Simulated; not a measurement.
# ReBSc3, PBE: a self-consistent calculation at fixed positions

Program: an electronic-structure code (development build), plane waves with its own PAW datasets. The cell is a known structure type with other elements put in, then strained and with its atoms displaced. It was generated, and needn't be a real material.

## Input

Lengths are in Å, energies in eV and positions fractional. Keys for the starting density, mixing and convergence are left out.

```yaml
crystal:
  lattice:
    - [4.304659, -0.005206, 0.009791]
    - [-0.005206, 4.33463, -0.038432]
    - [0.009791, -0.038432, 4.363791]
  atoms:
    - { symbol: Re, position: [0.009361, 0.017597, 0.000935] }
    - { symbol: B, position: [0.499002, 0.503168, 0.492103] }
    - { symbol: Sc, position: [0.003286, 0.499172, 0.496886] }
    - { symbol: Sc, position: [0.506332, 0.000563, 0.496094] }
    - { symbol: Sc, position: [0.498309, 0.492325, 0.013061] }
kpoints:
  mp_grid: { grid: [4, 4, 4], shift: [0.5, 0.0, 0.5] }
magnetization:
  spin_polarized: false
scf:
  occupations: { method: gaussian, width: 0.2102 }
  lower_state_search: "off"
hamiltonian:
  pseudopotentials: { kind: paw }
  xc: pbe
basis:
  ecutwfc: 420
```

## Result

- Free energy: -17429.2286 eV per cell, -3485.8457 eV per atom (its zero depends on the PAW datasets)
- Energy extrapolated to zero smearing: -17429.1601 eV per cell
- Valence electrons: 51
- k-points at the start of the run: 32
- Spin: not polarised

Electrons near each atom are the smooth valence density's integral over a sphere (radii in Å: Re 1.40, B 1.15, Sc 1.40). The spheres may overlap, only waves up to 11 Å⁻¹ are summed, and the values aren't ionic charges.

| Atom | Electrons |
|---|---|
| Re 1 | 13.45 |
| B 2 | 3.28 |
| Sc 3 | 9.99 |
| Sc 4 | 9.96 |
| Sc 5 | 9.97 |

Long-wave Fourier components of the smooth valence density, as its integral over the cell times exp(-iG·r), in electrons:

| h k l | d, Å | Re | Im |
|---|---|---|---|
| 0 0 1 | 4.363 | 0.67 | -1.24 |
| 0 1 0 | 4.334 | 0.61 | -1.68 |
| 1 0 0 | 4.305 | 0.66 | -0.61 |
| 0 1 -1 | 3.103 | 3.63 | -1.79 |
| 1 0 1 | 3.071 | 3.57 | -0.08 |
| 1 -1 0 | 3.058 | 3.53 | 0.65 |
| 1 0 -1 | 3.058 | 3.55 | -1.28 |
| 1 1 0 | 3.051 | 3.40 | -0.69 |
| 0 1 1 | 3.048 | 3.47 | -0.69 |
| 1 -1 1 | 2.523 | 21.6 | -0.53 |
| 1 1 -1 | 2.511 | 21.4 | -0.79 |
| 1 1 1 | 2.489 | 21.3 | -1.38 |
| 1 -1 -1 | 2.486 | 21.3 | 0.08 |
| 0 0 2 | 2.182 | 19.7 | -0.28 |

This state isn't known to be the ground state.
